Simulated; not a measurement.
# F6Cr2Cs2, PBE: a self-consistent calculation at fixed positions

Program: an electronic-structure code (development build), plane waves with its own PAW datasets. The cell is a known structure type with other elements put in, at an estimated volume. It was generated, and needn't be a real material.

## Input

Lengths are in Å, energies in eV and positions fractional. Keys for the starting density, mixing and convergence are left out.

```yaml
crystal:
  lattice:
    - [-0.387582, 6.016225, 0.0]
    - [2.816037, 3.008113, 4.429934]
    - [2.816037, 3.008113, -4.429934]
  atoms:
    - { symbol: F, position: [0.963, 0.239, 0.239] }
    - { symbol: F, position: [0.037, 0.761, 0.761] }
    - { symbol: F, position: [0.5, 0.2305, 0.7695] }
    - { symbol: F, position: [0.5, 0.7695, 0.2305] }
    - { symbol: F, position: [0.442, 0.278, 0.278] }
    - { symbol: F, position: [0.558, 0.722, 0.722] }
    - { symbol: Cr, position: [0.5, 0.5, 0.5], spin: 3.0 }
    - { symbol: Cs, position: [0.0, 0.2516, 0.7484] }
    - { symbol: Cs, position: [0.0, 0.7484, 0.2516] }
    - { symbol: Cr, position: [0.5, 0.0, 0.0], spin: 3.0 }
kpoints:
  mp_grid: { grid: [4, 4, 4], shift: [0.0, 0.5, 0.5] }
magnetization:
  spin_polarized: true
  magnetic_field: -6.74
scf:
  occupations: { method: fermi_dirac, width: 0.0228 }
hamiltonian:
  pseudopotentials: { kind: paw }
  xc: pbe
basis:
  ecutwfc: 420
```

## Result

- Free energy: -22954.8305 eV per cell, -2295.4830 eV per atom (its zero depends on the PAW datasets)
- Energy extrapolated to zero smearing: -22954.8301 eV per cell
- Valence electrons: 88
- k-points at the start of the run: 22
- Spin: collinear
- Total spin moment of the cell: about -8.0 μB

Electrons near each atom are the smooth valence density's integral over a sphere (radii in Å: F 0.96, Cr 1.40, Cs 1.40). The spheres may overlap, only waves up to 11 Å⁻¹ are summed, and the values aren't ionic charges. The spin moments are the program's own, from other spheres that don't overlap.

| Atom | Electrons | Spin moment, μB |
|---|---|---|
| F 1 | 6.70 | -0.02 |
| F 2 | 6.70 | -0.02 |
| F 3 | 6.70 | -0.02 |
| F 4 | 6.70 | -0.02 |
| F 5 | 6.72 | -0.02 |
| F 6 | 6.72 | -0.02 |
| Cr 7 | 13.13 | -3.17 |
| Cs 8 | 6.74 | 0.00 |
| Cs 9 | 6.74 | 0.00 |
| Cr 10 | 13.17 | -3.14 |

Long-wave Fourier components of the smooth valence density, as its integral over the cell times exp(-iG·r), in electrons:

| h k l | d, Å | Re | Im |
|---|---|---|---|
| 1 0 1 | 4.977 | -0.27 | 0.00 |
| 1 1 0 | 4.977 | -0.27 | 0.00 |
| 0 0 1 | 4.972 | 0.10 | 0.00 |
| 0 1 0 | 4.972 | 0.10 | 0.00 |
| 0 1 -1 | 4.430 | 24.9 | 0.00 |
| 1 0 0 | 4.394 | -24.1 | 0.00 |
| 1 1 1 | 4.120 | -23.8 | 0.00 |
| 1 1 -1 | 3.120 | -14.2 | 0.00 |
| 1 -1 1 | 3.120 | -14.2 | 0.00 |
| 1 0 2 | 3.017 | -13.4 | 0.00 |
| 1 2 0 | 3.017 | -13.4 | 0.00 |
| 2 1 1 | 3.008 | 16.5 | 0.00 |
| 0 1 1 | 3.004 | 14.5 | 0.00 |
| 1 2 -1 | 2.651 | 4.91 | 0.00 |

This state isn't known to be the ground state.
